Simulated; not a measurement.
# Ca, r2SCAN: a self-consistent calculation at fixed positions

Program: an electronic-structure code (development build), plane waves with its own PAW datasets. The cell matches entry 9012732 of the Crystallography Open Database, at 0.981 times its volume per atom.

## Input

Lengths are in Å, energies in eV and positions fractional. Keys for the starting density, mixing and convergence are left out.

```yaml
crystal:
  lattice:
    - [-2.2293043, 2.2293043, 2.2293043]
    - [2.2293043, -2.2293043, 2.2293043]
    - [2.2293043, 2.2293043, -2.2293043]
  atoms:
    - { symbol: Ca, position: [0.0, 0.0, 0.0] }
kpoints:
  mp_grid: { grid: [6, 6, 6], shift: [0.5, 0.5, 0.5] }
magnetization:
  spin_polarized: false
scf:
  occupations: { method: fermi_dirac }
  lower_state_search: "off"
hamiltonian:
  pseudopotentials: { kind: paw }
  xc: r2scan
basis:
  ecutwfc: 500
```

## Result

- Free energy: -1821.6777 eV per cell, -1821.6777 eV per atom (its zero depends on the PAW datasets)
- Energy extrapolated to zero smearing: -1821.6549 eV per cell
- Valence electrons: 10
- k-points at the start of the run: 14
- Spin: not polarised

Electrons near each atom are the smooth valence density's integral over a sphere (radii in Å: Ca 1.40). The spheres may overlap, only waves up to 11 Å⁻¹ are summed, and the values aren't ionic charges.

| Atom | Electrons |
|---|---|
| Ca 1 | 8.29 |

Long-wave Fourier components of the smooth valence density, as its integral over the cell times exp(-iG·r), in electrons:

| h k l | d, Å | Re | Im |
|---|---|---|---|
| 0 0 1 | 3.153 | 5.72 | 0.00 |
| 0 1 0 | 3.153 | 5.72 | 0.00 |
| 0 1 -1 | 3.153 | 5.72 | 0.00 |
| 1 0 0 | 3.153 | 5.72 | 0.00 |
| 1 0 -1 | 3.153 | 5.72 | 0.00 |
| 1 -1 0 | 3.153 | 5.72 | 0.00 |
| 1 1 -1 | 2.229 | 4.22 | 0.00 |
| 1 -1 1 | 2.229 | 4.22 | 0.00 |
| 1 -1 -1 | 2.229 | 4.22 | 0.00 |
| 0 1 1 | 1.820 | 3.10 | 0.00 |
| 0 1 -2 | 1.820 | 3.10 | 0.00 |
| 0 2 -1 | 1.820 | 3.10 | 0.00 |
| 1 0 1 | 1.820 | 3.10 | 0.00 |
| 1 0 -2 | 1.820 | 3.10 | 0.00 |

This state isn't known to be the ground state.
